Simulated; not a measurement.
# CuEuO2, HSE06: a self-consistent calculation at fixed positions

Program: an electronic-structure code (development build), plane waves with its own PAW datasets. The cell is strained, with displaced atoms. It was generated, and needn't be a real material.

## Input

Lengths are in Å, energies in eV and positions fractional. Keys for the starting density, mixing and convergence are left out.

```yaml
crystal:
  lattice:
    - [1.799462, 3.129891, -0.144841]
    - [-1.799115, 3.129691, -0.060101]
    - [-0.132944, -2.271999, 5.580717]
  atoms:
    - { symbol: Cu, position: [0.995415, 0.997645, 0.990338], spin: 1.0 }
    - { symbol: Eu, position: [0.492933, 0.518233, 0.49415], spin: -7.0 }
    - { symbol: O, position: [0.103581, 0.102735, 0.331817] }
    - { symbol: O, position: [0.876264, 0.920671, 0.673591] }
kpoints:
  mp_grid: { grid: [6, 6, 4], shift: [0, 0, 0] }
magnetization:
  spin_polarized: true
scf:
  occupations: { method: fermi_dirac }
hamiltonian:
  pseudopotentials: { kind: paw }
  xc: hse06
basis:
  ecutwfc: 420
```

## Result

- Free energy: -16530.3793 eV per cell, -4132.5948 eV per atom (its zero depends on the PAW datasets)
- Energy extrapolated to zero smearing: -16530.3793 eV per cell
- Valence electrons: 48
- k-points at the start of the run: 76
- Spin: collinear
- Total spin moment of the cell: about -6.0 μB

Electrons near each atom are the smooth valence density's integral over a sphere (radii in Å: Cu 1.40, Eu 1.40, O 0.95). The spheres may overlap, only waves up to 11 Å⁻¹ are summed, and the values aren't ionic charges. The spin moments are the program's own, from other spheres that don't overlap.

| Atom | Electrons | Spin moment, μB |
|---|---|---|
| Cu 1 | 19.14 | 0.01 |
| Eu 2 | 14.85 | -5.84 |
| O 3 | 5.79 | 0.04 |
| O 4 | 5.82 | 0.03 |

Long-wave Fourier components of the smooth valence density, as its integral over the cell times exp(-iG·r), in electrons:

| h k l | d, Å | Re | Im |
|---|---|---|---|
| 0 0 1 | 5.499 | -1.85 | 0.65 |
| 1 1 -1 | 3.108 | 11.6 | 0.85 |
| 0 1 0 | 3.070 | 12.8 | 0.75 |
| 1 0 0 | 3.019 | 11.9 | 0.43 |
| 1 0 -1 | 2.987 | 26.0 | -0.23 |
| 0 1 -1 | 2.910 | 24.2 | -2.09 |
| 1 1 0 | 2.860 | 25.9 | -0.04 |
| 0 0 2 | 2.749 | 18.1 | 2.52 |
| 1 1 -2 | 2.574 | 13.8 | -2.42 |
| 0 1 1 | 2.498 | 14.3 | 1.02 |
| 1 0 1 | 2.401 | 13.4 | 1.45 |
| 1 0 -2 | 2.353 | -1.80 | -1.67 |
| 0 1 -2 | 2.257 | -0.99 | 0.24 |
| 1 1 1 | 2.197 | -1.33 | 1.67 |

This state isn't known to be the ground state.
